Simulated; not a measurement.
# Ir4Ba2In17, PBE: a self-consistent calculation at fixed positions

Program: an electronic-structure code (development build), plane waves with its own PAW datasets. The cell is a crystal's, with a point defect. It was generated, and needn't be a real material.

## Input

Lengths are in Å, energies in eV and positions fractional. Keys for the starting density, mixing and convergence are left out.

```yaml
crystal:
  lattice:
    - [4.296949, 7.328305, -0.035122]
    - [-4.347559, 7.33797, 4.339126]
    - [-0.11755, 0.028757, 8.504707]
  atoms:
    - { symbol: Ir, position: [0.663785, 0.669933, 0.161446] }
    - { symbol: Ir, position: [0.661069, 0.67042, 0.67032] }
    - { symbol: Ir, position: [0.328951, 0.334958, 0.32926] }
    - { symbol: Ir, position: [0.336624, 0.324411, 0.834236] }
    - { symbol: Ba, position: [0.991138, 0.009918, 0.995501] }
    - { symbol: Ba, position: [0.999358, 0.996266, 0.494967] }
    - { symbol: In, position: [0.416735, 0.794704, 0.347472] }
    - { symbol: In, position: [0.405207, 0.796961, 0.849636] }
    - { symbol: In, position: [0.201429, 0.20805, 0.146884] }
    - { symbol: In, position: [0.208152, 0.196608, 0.651676] }
    - { symbol: In, position: [0.792814, 0.411159, 0.042744] }
    - { symbol: In, position: [0.790262, 0.415099, 0.540722] }
    - { symbol: In, position: [0.585431, 0.202333, 0.144352] }
    - { symbol: In, position: [0.577703, 0.21149, 0.632801] }
    - { symbol: In, position: [0.789938, 0.797615, 0.357849] }
    - { symbol: In, position: [0.799199, 0.783564, 0.864873] }
    - { symbol: In, position: [0.216956, 0.577199, 0.454221] }
    - { symbol: In, position: [0.200373, 0.595177, 0.945847] }
    - { symbol: In, position: [0.002619, 0.510251, 0.245766] }
    - { symbol: In, position: [0.505423, 0.495468, 0.251246] }
    - { symbol: In, position: [0.505169, 0.495215, 0.756588] }
    - { symbol: In, position: [0.508792, 0.995831, 0.008586] }
    - { symbol: In, position: [0.500784, 0.997005, 0.504699] }
kpoints:
  mp_grid: { grid: [3, 3, 3], shift: [0.0, 0.5, 0.0] }
magnetization:
  spin_polarized: false
scf:
  occupations: { method: gaussian, width: 0.2886 }
  lower_state_search: "off"
hamiltonian:
  pseudopotentials: { kind: paw }
  xc: pbe
basis:
  ecutwfc: 420
```

## Result

- Free energy: -154805.8612 eV per cell, -6730.6896 eV per atom (its zero depends on the PAW datasets)
- Energy extrapolated to zero smearing: -154805.7338 eV per cell
- Valence electrons: 309
- k-points at the start of the run: 14
- Spin: not polarised

Electrons near each atom are the smooth valence density's integral over a sphere (radii in Å: Ir 1.40, Ba 1.40, In 1.40). The spheres may overlap, only waves up to 11 Å⁻¹ are summed, and the values aren't ionic charges.

| Atom | Electrons |
|---|---|
| Ir 1 | 16.36 |
| Ir 2 | 16.20 |
| Ir 3 | 16.35 |
| Ir 4 | 16.15 |
| Ba 5 | 7.36 |
| Ba 6 | 7.36 |
| In 7 | 11.58 |
| In 8 | 11.59 |
| In 9 | 11.53 |
| In 10 | 11.54 |
| In 11 | 11.56 |
| In 12 | 11.52 |
| In 13 | 11.59 |
| In 14 | 11.60 |
| In 15 | 11.54 |
| In 16 | 11.58 |
| In 17 | 11.56 |
| In 18 | 11.53 |
| In 19 | 11.85 |
| In 20 | 11.88 |
| In 21 | 11.85 |
| In 22 | 11.91 |
| In 23 | 11.86 |

Long-wave Fourier components of the smooth valence density, as its integral over the cell times exp(-iG·r), in electrons:

| h k l | d, Å | Re | Im |
|---|---|---|---|
| 0 1 1 | 7.462 | -0.76 | 12.3 |
| 1 0 0 | 7.410 | -65.6 | 0.40 |
| 0 1 0 | 7.402 | -39.8 | 0.35 |
| 1 1 0 | 7.326 | -41.9 | -0.06 |
| 0 0 1 | 7.286 | 1.79 | -11.9 |
| 1 0 -1 | 6.033 | 0.50 | 11.8 |
| 1 1 1 | 5.986 | 0.87 | 10.9 |
| 1 -1 -1 | 4.744 | -4.10 | -10.6 |
| 1 2 1 | 4.678 | -1.18 | -9.06 |
| 1 0 1 | 4.631 | 3.20 | -8.17 |
| 1 1 -1 | 4.611 | -2.86 | -11.3 |
| 0 2 1 | 4.320 | -1.56 | -14.0 |
| 1 -1 0 | 4.292 | 36.0 | -1.01 |
| 0 1 2 | 4.251 | -4.72 | -3.55 |

This state isn't known to be the ground state.
